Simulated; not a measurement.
# Si2Os2Nd, PBE +U with spin-orbit coupling: a self-consistent calculation at fixed positions

Program: an electronic-structure code (development build), plane waves with its own PAW datasets. The cell is strained, with displaced atoms. It was generated, and needn't be a real material.

## Input

Lengths are in Å, energies in eV and positions fractional. Keys for the starting density, mixing and convergence are left out.

```yaml
crystal:
  lattice:
    - [0.09123, 4.343183, 0.021472]
    - [4.230125, 0.09123, -0.021001]
    - [2.185592, 2.191734, -4.890327]
  atoms:
    - { symbol: Si, position: [0.396794, 0.399753, 0.211094] }
    - { symbol: Si, position: [0.602816, 0.6553, 0.734093] }
    - { symbol: Os, position: [0.762392, 0.226794, 0.501814] }
    - { symbol: Os, position: [0.246861, 0.755648, 0.518737] }
    - { symbol: Nd, position: [0.99288, 0.976002, 0.00199] }
kpoints:
  mp_grid: { grid: [5, 5, 4], shift: [0.5, 0.0, 0.0] }
magnetization:
  noncollinear: true
  spin_orbit: true
scf:
  occupations: { method: fermi_dirac }
hamiltonian:
  pseudopotentials: { kind: paw_fr }
  xc: pbe
  hubbard:
    projectors: all-electron-ortho-atomic
    sites: [{ species: Os, l: d, u: 8.44, j: 0.57 }]
basis:
  ecutwfc: 420
```

## Result

- Free energy: -31423.9387 eV per cell, -6284.7877 eV per atom (its zero depends on the PAW datasets)
- Energy extrapolated to zero smearing: -31423.7343 eV per cell
- Valence electrons: 54
- k-points at the start of the run: 51
- Spin: spinor wavefunctions, with every site's spin moment under 0.01 μB

Electrons near each atom are the smooth valence density's integral over a sphere (radii in Å: Si 1.40, Os 1.40, Nd 1.40). The spheres may overlap, only waves up to 11 Å⁻¹ are summed, and the values aren't ionic charges.

| Atom | Electrons |
|---|---|
| Si 1 | 3.60 |
| Si 2 | 4.18 |
| Os 3 | 15.03 |
| Os 4 | 15.03 |
| Nd 5 | 11.50 |

Eigenvalues of the Hubbard occupation matrices (spin and orbital together):

- Os 3 5d: 0.25 0.25 0.74 0.74 0.82 0.82 0.88 0.88 0.90 0.90
- Os 4 5d: 0.27 0.27 0.74 0.74 0.82 0.82 0.88 0.88 0.91 0.91

Long-wave Fourier components of the smooth valence density, as its integral over the cell times exp(-iG·r), in electrons:

| h k l | d, Å | Re | Im |
|---|---|---|---|
| 0 0 1 | 4.890 | -15.1 | 1.61 |
| 1 0 0 | 3.982 | 6.75 | 0.36 |
| 1 0 1 | 3.952 | 6.31 | -0.19 |
| 0 1 1 | 3.895 | 2.31 | 1.22 |
| 0 1 0 | 3.866 | 7.96 | 1.91 |
| 1 1 1 | 3.095 | -9.81 | 1.97 |
| 1 -1 0 | 2.966 | -9.53 | 1.25 |
| 1 0 -1 | 2.620 | 4.44 | 0.13 |
| 1 1 2 | 2.615 | 20.7 | -0.67 |
| 1 1 0 | 2.615 | 21.0 | 1.41 |
| 0 1 2 | 2.595 | 8.97 | 0.54 |
| 1 0 2 | 2.594 | 5.19 | 0.59 |
| 0 1 -1 | 2.569 | 5.26 | 0.46 |
| 1 -1 -1 | 2.552 | 20.3 | -0.82 |

A later search on this cell and these settings reached a lower state, so the state above isn't the ground state. An open f shell has many self-consistent states, and a run often ends in a higher one.
